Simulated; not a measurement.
# NiTi, LDA: a self-consistent calculation at fixed positions

Program: an electronic-structure code (development build), plane waves with its own PAW datasets. The cell is a known structure type with other elements put in, at an estimated volume. It was generated, and needn't be a real material.

## Input

Lengths are in Å, energies in eV and positions fractional. Keys for the starting density, mixing and convergence are left out.

```yaml
crystal:
  lattice:
    - [2.680874, 0.0, 0.0]
    - [0.0, 2.680874, 0.0]
    - [0.0, 0.0, 3.505908]
  atoms:
    - { symbol: Ni, position: [0.0, 0.0, 0.0] }
    - { symbol: Ti, position: [0.5, 0.5, 0.5] }
kpoints:
  mp_grid: { grid: [7, 7, 5], shift: [0.0, 0.0, 0.0] }
magnetization:
  spin_polarized: false
scf:
  occupations: { method: cold, width: 0.0972 }
  lower_state_search: "off"
hamiltonian:
  pseudopotentials: { kind: paw }
  xc: lda
basis:
  ecutwfc: 420
```

## Result

- Free energy: -8224.3984 eV per cell, -4112.1992 eV per atom (its zero depends on the PAW datasets)
- Energy extrapolated to zero smearing: -8224.3986 eV per cell
- Valence electrons: 30
- k-points at the start of the run: 30
- Spin: not polarised

Electrons near each atom are the smooth valence density's integral over a sphere (radii in Å: Ni 1.38, Ti 1.40). The spheres may overlap, only waves up to 11 Å⁻¹ are summed, and the values aren't ionic charges.

| Atom | Electrons |
|---|---|
| Ni 1 | 17.94 |
| Ti 2 | 11.31 |

Long-wave Fourier components of the smooth valence density, as its integral over the cell times exp(-iG·r), in electrons:

| h k l | d, Å | Re | Im |
|---|---|---|---|
| 0 0 1 | 3.506 | 6.35 | 0.00 |
| 0 1 0 | 2.681 | 6.22 | 0.00 |
| 1 0 0 | 2.681 | 6.22 | 0.00 |
| 0 1 1 | 2.130 | 16.1 | 0.00 |
| 0 1 -1 | 2.130 | 16.1 | 0.00 |
| 1 0 1 | 2.130 | 16.1 | 0.00 |
| 1 0 -1 | 2.130 | 16.1 | 0.00 |
| 1 1 0 | 1.896 | 14.4 | 0.00 |
| 1 -1 0 | 1.896 | 14.4 | 0.00 |
| 0 0 2 | 1.753 | 13.2 | 0.00 |
| 1 1 1 | 1.667 | 5.08 | 0.00 |
| 1 1 -1 | 1.667 | 5.08 | 0.00 |
| 1 -1 1 | 1.667 | 5.08 | 0.00 |
| 1 -1 -1 | 1.667 | 5.08 | 0.00 |

This state isn't known to be the ground state.
